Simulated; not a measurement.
# PrSi2Au2, revPBE with spin-orbit coupling: a self-consistent calculation at fixed positions

Program: an electronic-structure code (development build), plane waves with its own PAW datasets. The cell is strained, with displaced atoms. It was generated, and needn't be a real material.

## Input

Lengths are in Å, energies in eV and positions fractional. Keys for the starting density, mixing and convergence are left out.

```yaml
crystal:
  lattice:
    - [0.063786, 4.60885, 0.073599]
    - [4.120795, 0.063786, -0.135486]
    - [2.252714, 2.249173, -4.899642]
  atoms:
    - { symbol: Pr, position: [0.991625, 0.016585, 0.001253], spin: 2, spin_axis: [0.38554, 0.38494, -0.83856] }
    - { symbol: Si, position: [0.374097, 0.374604, 0.219853] }
    - { symbol: Si, position: [0.619858, 0.608378, 0.780583] }
    - { symbol: Au, position: [0.758393, 0.23563, 0.50175] }
    - { symbol: Au, position: [0.251687, 0.734158, 0.501949] }
kpoints:
  mp_grid: { grid: [4, 5, 4], shift: [0.0, 0.0, 0.5] }
magnetization:
  noncollinear: true
  spin_orbit: true
scf:
  occupations: { method: fermi_dirac }
hamiltonian:
  pseudopotentials: { kind: paw_fr }
  xc: revpbe
basis:
  ecutwfc: 420
```

## Result

- Free energy: -34620.3194 eV per cell, -6924.0639 eV per atom (its zero depends on the PAW datasets)
- Energy extrapolated to zero smearing: -34620.2259 eV per cell
- Valence electrons: 59
- k-points at the start of the run: 80
- Spin: spinor wavefunctions
- Total spin moment of the cell: about (0.1, 2.0, 0.4) μB

Electrons near each atom are the smooth valence density's integral over a sphere (radii in Å: Pr 1.40, Si 1.40, Au 1.40). The spheres may overlap, only waves up to 11 Å⁻¹ are summed, and the values aren't ionic charges. The spin moments are the program's own, under a smooth weight round each atom that overlaps its neighbours', so an atom can show some of a neighbour's spin and they needn't add up to the total.

| Atom | Electrons | Spin moment (x, y, z), μB |
|---|---|---|
| Pr 1 | 10.46 | 0.13, 1.77, 0.34 |
| Si 2 | 3.75 | 0.00, -0.01, 0.00 |
| Si 3 | 3.79 | 0.00, -0.01, 0.00 |
| Au 4 | 18.07 | 0.00, 0.00, 0.00 |
| Au 5 | 18.07 | 0.00, 0.00, 0.00 |

Long-wave Fourier components of the smooth valence density, as its integral over the cell times exp(-iG·r), in electrons:

| h k l | d, Å | Re | Im |
|---|---|---|---|
| 0 0 1 | 4.859 | -21.1 | 0.29 |
| 1 0 0 | 4.220 | 5.73 | 0.36 |
| 1 0 1 | 4.106 | 4.01 | 0.33 |
| 0 1 1 | 3.881 | 4.63 | -1.02 |
| 0 1 0 | 3.700 | 4.48 | -0.92 |
| 1 1 1 | 3.116 | -15.9 | -1.44 |
| 1 -1 0 | 3.021 | -15.6 | 3.81 |
| 1 0 -1 | 2.695 | 5.06 | 0.31 |
| 1 1 2 | 2.655 | 25.8 | 0.56 |
| 1 -1 -1 | 2.653 | 25.4 | -1.63 |
| 0 1 2 | 2.631 | 4.96 | -0.53 |
| 1 0 2 | 2.606 | 5.32 | 0.14 |
| 1 1 0 | 2.592 | 24.7 | 1.06 |
| 1 -1 1 | 2.487 | 23.3 | -2.07 |

This state isn't known to be the ground state. An open f shell has many self-consistent states, and a run often ends in a higher one.
